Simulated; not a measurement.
# Li2Hg2, a composed functional: a self-consistent calculation at fixed positions

Program: an electronic-structure code (development build), plane waves with its own PAW datasets. The cell is strained, with displaced atoms. It was generated, and needn't be a real material.

## Input

Lengths are in Å, energies in eV and positions fractional. Keys for the starting density, mixing and convergence are left out.

```yaml
crystal:
  lattice:
    - [6.678796, 0.037049, 0.010788]
    - [0.018525, 3.364173, 0.017738]
    - [0.005394, 0.017738, 3.355821]
  atoms:
    - { symbol: Li, position: [0.011483, 0.89866, 0.915535] }
    - { symbol: Li, position: [0.556669, 0.132421, 0.036132] }
    - { symbol: Hg, position: [0.265836, 0.449388, 0.543996] }
    - { symbol: Hg, position: [0.726632, 0.512098, 0.467998] }
kpoints:
  mp_grid: { grid: [3, 5, 5], shift: [0.0, 0.0, 0.0] }
magnetization:
  spin_polarized: false
scf:
  occupations: { method: cold, width: 0.0102 }
  lower_state_search: "off"
hamiltonian:
  pseudopotentials: { kind: paw }
  xc: { exchange: { b88: 0.4, slater: 0.6 }, correlation: vwn5 }
basis:
  ecutwfc: 420
```

## Result

- Free energy: -27797.8027 eV per cell, -6949.4507 eV per atom (its zero depends on the PAW datasets)
- Energy extrapolated to zero smearing: -27797.8027 eV per cell
- Valence electrons: 46
- k-points at the start of the run: 38
- Spin: not polarised

Electrons near each atom are the smooth valence density's integral over a sphere (radii in Å: Li 1.40, Hg 1.40). The spheres may overlap, only waves up to 11 Å⁻¹ are summed, and the values aren't ionic charges.

| Atom | Electrons |
|---|---|
| Li 1 | 2.66 |
| Li 2 | 3.11 |
| Hg 3 | 18.60 |
| Hg 4 | 18.68 |

Long-wave Fourier components of the smooth valence density, as its integral over the cell times exp(-iG·r), in electrons:

| h k l | d, Å | Re | Im |
|---|---|---|---|
| 1 0 0 | 6.678 | -4.28 | 0.63 |
| 0 1 0 | 3.364 | -23.7 | -3.56 |
| 0 0 1 | 3.356 | -22.9 | 1.55 |
| 2 0 0 | 3.339 | -22.9 | -2.86 |
| 1 1 0 | 3.018 | -0.96 | 2.47 |
| 1 0 1 | 3.002 | 8.99 | 1.74 |
| 1 0 -1 | 2.995 | -3.25 | -0.98 |
| 1 -1 0 | 2.991 | 7.52 | -2.81 |
| 0 1 1 | 2.388 | 21.1 | 1.74 |
| 2 1 0 | 2.383 | 20.9 | 2.48 |
| 2 0 1 | 2.371 | 19.8 | -0.51 |
| 0 1 -1 | 2.363 | 20.4 | 2.08 |
| 2 0 -1 | 2.363 | 22.1 | -0.09 |
| 2 -1 0 | 2.357 | 20.3 | -2.23 |

This state isn't known to be the ground state.
